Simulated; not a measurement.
# Gd2, PBE: a self-consistent calculation at fixed positions

Program: an electronic-structure code (development build), plane waves with its own PAW datasets. The cell matches entry 9008498 of the Crystallography Open Database, at 0.992 times its volume per atom.

## Input

Lengths are in Å, energies in eV and positions fractional. Keys for the starting density, mixing and convergence are left out.

```yaml
crystal:
  lattice:
    - [3.61972, 0.0, 0.0]
    - [-1.80986, 3.134773, 0.0]
    - [0.0, 0.0, 5.781178]
  atoms:
    - { symbol: Gd, position: [0.33333, 0.66667, 0.25] }
    - { symbol: Gd, position: [0.66666, 0.33333, 0.75] }
kpoints:
  mp_grid: { grid: [6, 6, 3], shift: [0.0, 0.0, 0.5] }
magnetization:
  spin_polarized: false
scf:
  occupations: { method: fermi_dirac }
  lower_state_search: "off"
hamiltonian:
  pseudopotentials: { kind: paw }
  xc: pbe
basis:
  ecutwfc: 420
```

## Result

- Free energy: -18650.5354 eV per cell, -9325.2677 eV per atom (its zero depends on the PAW datasets)
- Energy extrapolated to zero smearing: -18649.7231 eV per cell
- Valence electrons: 36
- k-points at the start of the run: 14
- Spin: not polarised

Electrons near each atom are the smooth valence density's integral over a sphere (radii in Å: Gd 1.40). The spheres may overlap, only waves up to 11 Å⁻¹ are summed, and the values aren't ionic charges.

| Atom | Electrons |
|---|---|
| Gd 1 | 15.88 |
| Gd 2 | 15.88 |

Long-wave Fourier components of the smooth valence density, as its integral over the cell times exp(-iG·r), in electrons:

| h k l | d, Å | Re | Im |
|---|---|---|---|
| 0 1 0 | 3.135 | -10.9 | 0.00 |
| 1 0 0 | 3.135 | -10.9 | 0.00 |
| 1 -1 0 | 3.135 | -10.9 | 0.00 |
| 0 0 2 | 2.891 | -20.3 | 0.00 |
| 0 1 1 | 2.756 | 16.9 | 0.00 |
| 0 1 -1 | 2.756 | -16.9 | 0.00 |
| 1 0 1 | 2.756 | -16.9 | 0.00 |
| 1 0 -1 | 2.756 | 16.9 | 0.00 |
| 1 -1 1 | 2.756 | 16.9 | 0.00 |
| 1 -1 -1 | 2.756 | -16.9 | 0.00 |
| 0 1 2 | 2.125 | 7.34 | 0.00 |
| 0 1 -2 | 2.125 | 7.34 | 0.00 |
| 1 0 2 | 2.125 | 7.34 | 0.00 |
| 1 0 -2 | 2.125 | 7.34 | 0.00 |

This state isn't known to be the ground state.
